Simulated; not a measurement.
# MnF2, a composed functional: a self-consistent calculation at fixed positions

Program: an electronic-structure code (development build), plane waves with its own PAW datasets. The cell is a known structure type with other elements put in, at an estimated volume. It was generated, and needn't be a real material.

## Input

Lengths are in Å, energies in eV and positions fractional. Keys for the starting density, mixing and convergence are left out.

```yaml
crystal:
  lattice:
    - [0.0, 2.539459, 2.539459]
    - [2.539459, 0.0, 2.539459]
    - [2.539459, 2.539459, 0.0]
  atoms:
    - { symbol: Mn, position: [0.0, 0.0, 0.0], spin: 4.5 }
    - { symbol: F, position: [0.25, 0.25, 0.25], spin: 0.0 }
    - { symbol: F, position: [0.75, 0.75, 0.75], spin: 0.0 }
kpoints:
  mp_grid: { grid: [4, 4, 4], shift: [0, 0, 0] }
magnetization:
  spin_polarized: true
scf:
  occupations: { method: fermi_dirac }
hamiltonian:
  pseudopotentials: { kind: paw }
  xc:
    exchange: pbe
    correlation: pbe
    exx: { coeff: 0.145, omega: 0.141 }
basis:
  ecutwfc: 420
```

## Result

The hybrid ran on the mesh above. Its free energy and density were then corrected to a 6×6×6 mesh, by adding the change that a PBE run showed between the two meshes.

- Free energy: -5516.8966 eV per cell, -1838.9655 eV per atom (its zero depends on the PAW datasets)
- Valence electrons: 29
- k-points at the start of the run: 8
- Spin: collinear
- Total spin moment of the cell: about 5.0 μB

Electrons near each atom are the smooth valence density's integral over a sphere (radii in Å: Mn 1.40, F 0.96). The spheres may overlap, only waves up to 11 Å⁻¹ are summed, and the values aren't ionic charges. The spin moments are the program's own, from other spheres that don't overlap.

| Atom | Electrons | Spin moment, μB |
|---|---|---|
| Mn 1 | 13.99 | 4.34 |
| F 2 | 6.78 | 0.09 |
| F 3 | 6.78 | 0.09 |

Long-wave Fourier components of the smooth valence density, as its integral over the cell times exp(-iG·r), in electrons:

| h k l | d, Å | Re | Im |
|---|---|---|---|
| 0 0 1 | 2.932 | 10.2 | 0.00 |
| 0 1 0 | 2.932 | 10.2 | 0.00 |
| 1 0 0 | 2.932 | 10.2 | 0.00 |
| 1 1 1 | 2.932 | 10.2 | 0.00 |
| 0 1 1 | 2.539 | -0.66 | 0.00 |
| 1 0 1 | 2.539 | -0.66 | 0.00 |
| 1 1 0 | 2.539 | -0.66 | 0.00 |
| 1 2 1 | 1.796 | 13.9 | 0.00 |
| 2 1 1 | 1.796 | 13.9 | 0.00 |
| 0 1 -1 | 1.796 | 13.9 | 0.00 |
| 1 0 -1 | 1.796 | 13.9 | 0.00 |
| 1 1 2 | 1.796 | 13.9 | 0.00 |
| 1 -1 0 | 1.796 | 13.9 | 0.00 |
| 0 1 2 | 1.531 | 5.52 | 0.00 |

This state isn't known to be the ground state.
